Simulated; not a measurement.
# Li2O8P2Ni2N2H12Co2, a composed functional: a self-consistent calculation at fixed positions

Program: an electronic-structure code (development build), plane waves with its own PAW datasets. The cell is a stack of two films. It was generated, and needn't be a real material.

## Input

Lengths are in Å, energies in eV and positions fractional. Keys for the starting density, mixing and convergence are left out.

```yaml
crystal:
  lattice:
    - [4.9081, 0.001474, -0.074648]
    - [-0.001739, -5.94517, 0.054942]
    - [-0.154455, -0.096347, 10.188726]
  atoms:
    - { symbol: Li, position: [0.641484, 0.131973, 0.20434] }
    - { symbol: Li, position: [0.153125, 0.6288, 0.359375] }
    - { symbol: O, position: [0.042017, 0.336453, 0.394214] }
    - { symbol: O, position: [0.751574, 0.839547, 0.164762] }
    - { symbol: O, position: [0.75196, 0.428045, 0.165346] }
    - { symbol: O, position: [0.041629, 0.92749, 0.395745] }
    - { symbol: P, position: [0.188351, 0.13409, 0.348186] }
    - { symbol: P, position: [0.606558, 0.629341, 0.211488] }
    - { symbol: O, position: [0.482244, 0.130371, 0.400122] }
    - { symbol: O, position: [0.304142, 0.632788, 0.160818] }
    - { symbol: O, position: [0.5826, 0.633263, 0.369082] }
    - { symbol: O, position: [0.21165, 0.13406, 0.193325] }
    - { symbol: Ni, position: [0.093344, 0.383061, 0.053572] }
    - { symbol: Ni, position: [0.091021, 0.882521, 0.053963] }
    - { symbol: "N", position: [0.106695, 0.308157, 0.538581] }
    - { symbol: "N", position: [0.636605, 0.804908, 0.778151] }
    - { symbol: H, position: [0.321828, 0.30952, 0.552036] }
    - { symbol: H, position: [0.417951, 0.806279, 0.793509] }
    - { symbol: H, position: [0.020566, 0.446219, 0.579908] }
    - { symbol: H, position: [0.722978, 0.665521, 0.820318] }
    - { symbol: H, position: [0.013758, 0.16881, 0.580003] }
    - { symbol: H, position: [0.72236, 0.945169, 0.820919] }
    - { symbol: Co, position: [0.057745, 0.311013, 0.870668] }
    - { symbol: Co, position: [0.685058, 0.807599, 0.628907] }
    - { symbol: H, position: [0.825274, 0.306929, 0.841797] }
    - { symbol: H, position: [0.916056, 0.807518, 0.600384] }
    - { symbol: H, position: [0.13624, 0.493225, 0.822799] }
    - { symbol: H, position: [0.602373, 0.619678, 0.581014] }
    - { symbol: H, position: [0.13367, 0.1218, 0.821755] }
    - { symbol: H, position: [0.604301, 0.992407, 0.580271] }
kpoints:
  mp_grid: { grid: [4, 3, 2], shift: [0.5, 0.5, 0.5] }
magnetization:
  spin_polarized: false
scf:
  occupations: { method: fermi_dirac, width: 0.0433 }
  lower_state_search: "off"
hamiltonian:
  pseudopotentials: { kind: paw }
  xc: { exchange: r2scan, correlation: pbe }
basis:
  ecutwfc: 500
```

## Result

- Free energy: -29377.8950 eV per cell, -979.2632 eV per atom (its zero depends on the PAW datasets)
- Energy extrapolated to zero smearing: -29377.8431 eV per cell
- Valence electrons: 156
- k-points at the start of the run: 12
- Spin: not polarised

Electrons near each atom are the smooth valence density's integral over a sphere (radii in Å: Li 1.40, O 0.95, P 1.39, Ni 1.38, N 1.02, H 0.66, Co 1.39). The spheres may overlap, only waves up to 11 Å⁻¹ are summed, and the values aren't ionic charges.

| Atom | Electrons |
|---|---|
| Li 1 | 3.55 |
| Li 2 | 3.53 |
| O 3 | 6.02 |
| O 4 | 5.98 |
| O 5 | 6.01 |
| O 6 | 5.96 |
| P 7 | 10.16 |
| P 8 | 9.77 |
| O 9 | 5.92 |
| O 10 | 5.93 |
| O 11 | 5.80 |
| O 12 | 5.90 |
| Ni 13 | 17.89 |
| Ni 14 | 17.17 |
| N 15 | 5.53 |
| N 16 | 5.87 |
| H 17 | 0.86 |
| H 18 | 0.82 |
| H 19 | 0.93 |
| H 20 | 0.95 |
| H 21 | 0.90 |
| H 22 | 0.92 |
| Co 23 | 18.34 |
| Co 24 | 18.86 |
| H 25 | 1.05 |
| H 26 | 1.01 |
| H 27 | 0.93 |
| H 28 | 0.86 |
| H 29 | 0.85 |
| H 30 | 0.88 |

Long-wave Fourier components of the smooth valence density, as its integral over the cell times exp(-iG·r), in electrons:

| h k l | d, Å | Re | Im |
|---|---|---|---|
| 0 0 1 | 10.184 | 17.2 | -22.5 |
| 0 1 0 | 5.944 | -0.39 | 0.16 |
| 0 1 1 | 5.176 | -12.7 | -8.74 |
| 0 1 -1 | 5.093 | -7.82 | -11.9 |
| 0 0 2 | 5.092 | 8.46 | -14.7 |
| 1 0 0 | 4.906 | 34.8 | -8.10 |
| 1 0 -1 | 4.474 | 46.5 | -19.2 |
| 1 0 1 | 4.369 | 16.2 | -22.2 |
| 0 1 2 | 3.903 | 27.2 | -13.7 |
| 0 1 -2 | 3.832 | -29.0 | -3.97 |
| 1 -1 0 | 3.784 | 22.6 | 31.9 |
| 1 1 0 | 3.784 | -34.1 | -23.3 |
| 1 -1 -1 | 3.589 | 12.9 | 0.04 |
| 1 0 -2 | 3.588 | 13.9 | -24.2 |

This state isn't known to be the ground state.
